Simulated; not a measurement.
# K3Au3Sb2, r2SCAN: a self-consistent calculation at fixed positions

Program: an electronic-structure code (development build), plane waves with its own PAW datasets. The cell is a slab in vacuum. It was generated, and needn't be a real material.

## Input

Lengths are in Å, energies in eV and positions fractional. Keys for the starting density, mixing and convergence are left out.

```yaml
crystal:
  lattice:
    - [8.245609, 0.0, 0.0]
    - [2.433634, 5.747798, 0.0]
    - [0.0, 0.0, 16.08559]
  atoms:
    - { symbol: K, position: [0.55803, 0.655427, 0.113045] }
    - { symbol: Au, position: [0.141747, 0.848735, 0.286485] }
    - { symbol: Au, position: [0.051614, 0.631852, 0.104256] }
    - { symbol: Au, position: [0.066199, 0.105845, 0.106252] }
    - { symbol: Sb, position: [0.825333, 0.984521, 0.194705] }
    - { symbol: Sb, position: [0.268676, 0.268179, 0.025044] }
    - { symbol: K, position: [0.375449, 0.223486, 0.267271] }
    - { symbol: K, position: [0.907419, 0.460886, 0.309198] }
kpoints:
  mp_grid: { grid: [3, 3, 1], shift: [0.5, 0.5, 0.0] }
magnetization:
  spin_polarized: false
scf:
  occupations: { method: fermi_dirac }
  lower_state_search: "off"
hamiltonian:
  pseudopotentials: { kind: paw }
  xc: r2scan
basis:
  ecutwfc: 500
```

## Result

- Free energy: -57116.8600 eV per cell, -7139.6075 eV per atom (its zero depends on the PAW datasets)
- Energy extrapolated to zero smearing: -57116.8014 eV per cell
- Valence electrons: 114
- k-points at the start of the run: 5
- Spin: not polarised

Electrons near each atom are the smooth valence density's integral over a sphere (radii in Å: K 1.40, Au 1.40, Sb 1.40). The spheres may overlap, only waves up to 11 Å⁻¹ are summed, and the values aren't ionic charges.

| Atom | Electrons |
|---|---|
| K 1 | 7.78 |
| Au 2 | 17.75 |
| Au 3 | 17.83 |
| Au 4 | 17.81 |
| Sb 5 | 13.10 |
| Sb 6 | 13.08 |
| K 7 | 7.80 |
| K 8 | 7.80 |

Long-wave Fourier components of the smooth valence density, as its integral over the cell times exp(-iG·r), in electrons:

| h k l | d, Å | Re | Im |
|---|---|---|---|
| 0 0 1 | 16.086 | 47.4 | -79.6 |
| 0 0 2 | 8.043 | -17.3 | -40.4 |
| 1 0 0 | 7.593 | 42.2 | -26.4 |
| 1 0 1 | 6.867 | 4.91 | -46.4 |
| 1 0 -1 | 6.867 | 27.6 | 17.1 |
| 1 1 0 | 5.798 | 0.88 | 8.27 |
| 0 1 0 | 5.748 | 13.1 | 1.22 |
| 1 0 2 | 5.521 | -9.51 | -28.1 |
| 1 0 -2 | 5.521 | -6.54 | 8.90 |
| 1 1 1 | 5.455 | -2.70 | -6.56 |
| 1 1 -1 | 5.455 | -17.3 | 13.2 |
| 0 1 1 | 5.413 | 9.81 | -21.7 |
| 0 1 -1 | 5.413 | -7.19 | 6.63 |
| 0 0 3 | 5.362 | 2.45 | -12.5 |

This state isn't known to be the ground state.
